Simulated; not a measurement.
# Ti2Y2Ge2, PBE: a self-consistent calculation at fixed positions

Program: an electronic-structure code (development build), plane waves with its own PAW datasets. The cell is a known structure type with other elements put in, at an estimated volume. It was generated, and needn't be a real material.

## Input

Lengths are in Å, energies in eV and positions fractional. Keys for the starting density, mixing and convergence are left out.

```yaml
crystal:
  lattice:
    - [4.069456, 0.0, 0.0]
    - [0.0, 4.069456, 0.0]
    - [0.0, 0.0, 7.781092]
  atoms:
    - { symbol: Ti, position: [0.75, 0.25, 0.0] }
    - { symbol: Ti, position: [0.25, 0.75, 0.0] }
    - { symbol: "Y", position: [0.25, 0.25, 0.65] }
    - { symbol: "Y", position: [0.75, 0.75, 0.35] }
    - { symbol: Ge, position: [0.25, 0.25, 0.222] }
    - { symbol: Ge, position: [0.75, 0.75, 0.778] }
kpoints:
  mp_grid: { grid: [5, 5, 3], shift: [0.0, 0.0, 0.5] }
magnetization:
  spin_polarized: false
scf:
  occupations: { method: methfessel_paxton, width: 0.0883 }
  lower_state_search: "off"
hamiltonian:
  pseudopotentials: { kind: paw }
  xc: pbe
basis:
  ecutwfc: 420
```

## Result

- Free energy: -21290.7002 eV per cell, -3548.4500 eV per atom (its zero depends on the PAW datasets)
- Energy extrapolated to zero smearing: -21290.6990 eV per cell
- Valence electrons: 74
- k-points at the start of the run: 12
- Spin: not polarised

Electrons near each atom are the smooth valence density's integral over a sphere (radii in Å: Ti 1.40, Y 1.40, Ge 1.40). The spheres may overlap, only waves up to 11 Å⁻¹ are summed, and the values aren't ionic charges.

| Atom | Electrons |
|---|---|
| Ti 1 | 10.93 |
| Ti 2 | 10.93 |
| Y 3 | 8.85 |
| Y 4 | 8.85 |
| Ge 5 | 13.15 |
| Ge 6 | 13.15 |

Long-wave Fourier components of the smooth valence density, as its integral over the cell times exp(-iG·r), in electrons:

| h k l | d, Å | Re | Im |
|---|---|---|---|
| 0 0 1 | 7.781 | 15.4 | 0.00 |
| 0 0 2 | 3.890 | -7.66 | 0.00 |
| 0 1 1 | 3.606 | -10.8 | 0.00 |
| 0 1 -1 | 3.606 | 10.8 | 0.00 |
| 1 0 1 | 3.606 | -10.8 | 0.00 |
| 1 0 -1 | 3.606 | 10.8 | 0.00 |
| 1 1 0 | 2.877 | -14.9 | 0.00 |
| 1 -1 0 | 2.877 | 14.9 | 0.00 |
| 0 1 2 | 2.812 | -15.5 | 0.00 |
| 0 1 -2 | 2.812 | 15.5 | 0.00 |
| 1 0 2 | 2.812 | -15.5 | 0.00 |
| 1 0 -2 | 2.812 | 15.5 | 0.00 |
| 1 1 1 | 2.699 | 15.4 | 0.00 |
| 1 1 -1 | 2.699 | 15.4 | 0.00 |

This state isn't known to be the ground state.
